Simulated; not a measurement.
# BaTiO3, a composed functional: a self-consistent calculation at fixed positions

Program: an electronic-structure code (development build), plane waves with its own PAW datasets. The cell matches entry 9016152 of the Crystallography Open Database, at 1.035 times its volume per atom.

## Input

Lengths are in Å, energies in eV and positions fractional. Keys for the starting density, mixing and convergence are left out.

```yaml
crystal:
  lattice:
    - [4.05089679, 0.0, 0.0]
    - [0.01152283, 4.05087655, 0.0]
    - [0.01152283, 0.01149248, 4.05086644]
  atoms:
    - { symbol: Ba, position: [0.0, 0.0, 0.0] }
    - { symbol: Ti, position: [0.4845, 0.4845, 0.4845] }
    - { symbol: O, position: [0.5086, 0.5086, 0.0175] }
    - { symbol: O, position: [0.0175, 0.5086, 0.5086] }
    - { symbol: O, position: [0.5086, 0.0175, 0.5086] }
kpoints:
  mp_grid: { grid: [5, 5, 5], shift: [0.5, 0.5, 0.5] }
magnetization:
  spin_polarized: false
scf:
  occupations: { method: fermi_dirac, width: 0.1014 }
  lower_state_search: "off"
hamiltonian:
  pseudopotentials: { kind: paw }
  xc: { exchange: { pbe: 0.24, rpbe: 0.76 }, correlation: vwn5 }
basis:
  ecutwfc: 420
```

## Result

- Free energy: -10286.0584 eV per cell, -2057.2117 eV per atom (its zero depends on the PAW datasets)
- Energy extrapolated to zero smearing: -10286.0584 eV per cell
- Valence electrons: 40
- k-points at the start of the run: 19
- Spin: not polarised

Electrons near each atom are the smooth valence density's integral over a sphere (radii in Å: Ba 1.40, Ti 1.40, O 0.95). The spheres may overlap, only waves up to 11 Å⁻¹ are summed, and the values aren't ionic charges.

| Atom | Electrons |
|---|---|
| Ba 1 | 7.45 |
| Ti 2 | 11.72 |
| O 3 | 5.75 |
| O 4 | 5.75 |
| O 5 | 5.75 |

Long-wave Fourier components of the smooth valence density, as its integral over the cell times exp(-iG·r), in electrons:

| h k l | d, Å | Re | Im |
|---|---|---|---|
| 0 0 1 | 4.051 | -8.55 | -0.88 |
| 0 1 0 | 4.051 | -8.55 | -0.88 |
| 1 0 0 | 4.051 | -8.55 | -0.88 |
| 0 1 1 | 2.869 | 5.63 | 2.36 |
| 1 0 1 | 2.869 | 5.63 | 2.36 |
| 1 1 0 | 2.869 | 5.63 | 2.36 |
| 0 1 -1 | 2.860 | 5.65 | 0.00 |
| 1 0 -1 | 2.860 | 5.65 | 0.00 |
| 1 -1 0 | 2.860 | 5.65 | 0.00 |
| 1 1 1 | 2.345 | 7.31 | -4.16 |
| 1 1 -1 | 2.337 | 7.28 | -1.39 |
| 1 -1 1 | 2.337 | 7.28 | -1.39 |
| 1 -1 -1 | 2.337 | 7.28 | 1.39 |
| 0 0 2 | 2.025 | 15.1 | -0.44 |

This state isn't known to be the ground state.
